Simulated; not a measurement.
# Se2LuTe, PBEsol with spin-orbit coupling: a self-consistent calculation at fixed positions

Program: an electronic-structure code (development build), plane waves with its own PAW datasets. The cell is a known structure type with other elements put in, at an estimated volume, with no exact symmetry. It was generated, and needn't be a real material.

## Input

Lengths are in Å, energies in eV and positions fractional. Keys for the starting density, mixing and convergence are left out.

```yaml
crystal:
  lattice:
    - [4.02734849, -0.02071988, 0.02120208]
    - [-2.03161847, 3.51927941, -0.0175667]
    - [0.05237863, -2.35460764, 7.69989724]
  atoms:
    - { symbol: Se, position: [0.202855, 0.447989, 0.690551] }
    - { symbol: Se, position: [0.760918, 0.5458, 0.30053] }
    - { symbol: Lu, position: [0.503853, 0.042768, 0.492176] }
    - { symbol: Te, position: [0.99466, 0.003727, 0.008351] }
kpoints:
  mp_grid: { grid: [5, 5, 3], shift: [0.5, 0.0, 0.0] }
magnetization:
  noncollinear: true
  spin_orbit: true
scf:
  occupations: { method: fermi_dirac, width: 0.0141 }
hamiltonian:
  pseudopotentials: { kind: paw_fr }
  xc: pbesol
basis:
  ecutwfc: 420
```

## Result

- Free energy: -32383.8374 eV per cell, -8095.9593 eV per atom (its zero depends on the PAW datasets)
- Energy extrapolated to zero smearing: -32383.8354 eV per cell
- Valence electrons: 73
- k-points at the start of the run: 38
- Spin: spinor wavefunctions, with every site's spin moment under 0.01 μB

Electrons near each atom are the smooth valence density's integral over a sphere (radii in Å: Se 1.40, Lu 1.40, Te 1.40). The spheres may overlap, only waves up to 11 Å⁻¹ are summed, and the values aren't ionic charges.

| Atom | Electrons |
|---|---|
| Se 1 | 15.03 |
| Se 2 | 15.06 |
| Lu 3 | 22.92 |
| Te 4 | 13.79 |

Long-wave Fourier components of the smooth valence density, as its integral over the cell times exp(-iG·r), in electrons:

| h k l | d, Å | Re | Im |
|---|---|---|---|
| 0 0 1 | 7.695 | -18.8 | -2.16 |
| 0 0 2 | 3.847 | 11.3 | -0.35 |
| 0 1 -1 | 3.471 | -6.23 | 6.10 |
| 1 -1 0 | 3.463 | -4.57 | -3.60 |
| 1 0 0 | 3.442 | -3.79 | 1.28 |
| 1 -1 1 | 3.367 | 5.01 | 2.55 |
| 0 1 0 | 3.353 | 5.50 | -5.54 |
| 1 0 -1 | 3.323 | 5.32 | -2.43 |
| 0 1 -2 | 3.003 | 45.5 | -6.13 |
| 1 0 1 | 2.988 | 44.9 | 2.89 |
| 1 -1 -1 | 2.983 | 45.3 | 5.61 |
| 1 -1 2 | 2.808 | 4.35 | -4.30 |
| 0 1 1 | 2.788 | 5.29 | 3.55 |
| 1 0 -2 | 2.768 | 2.44 | 3.80 |

This state isn't known to be the ground state.
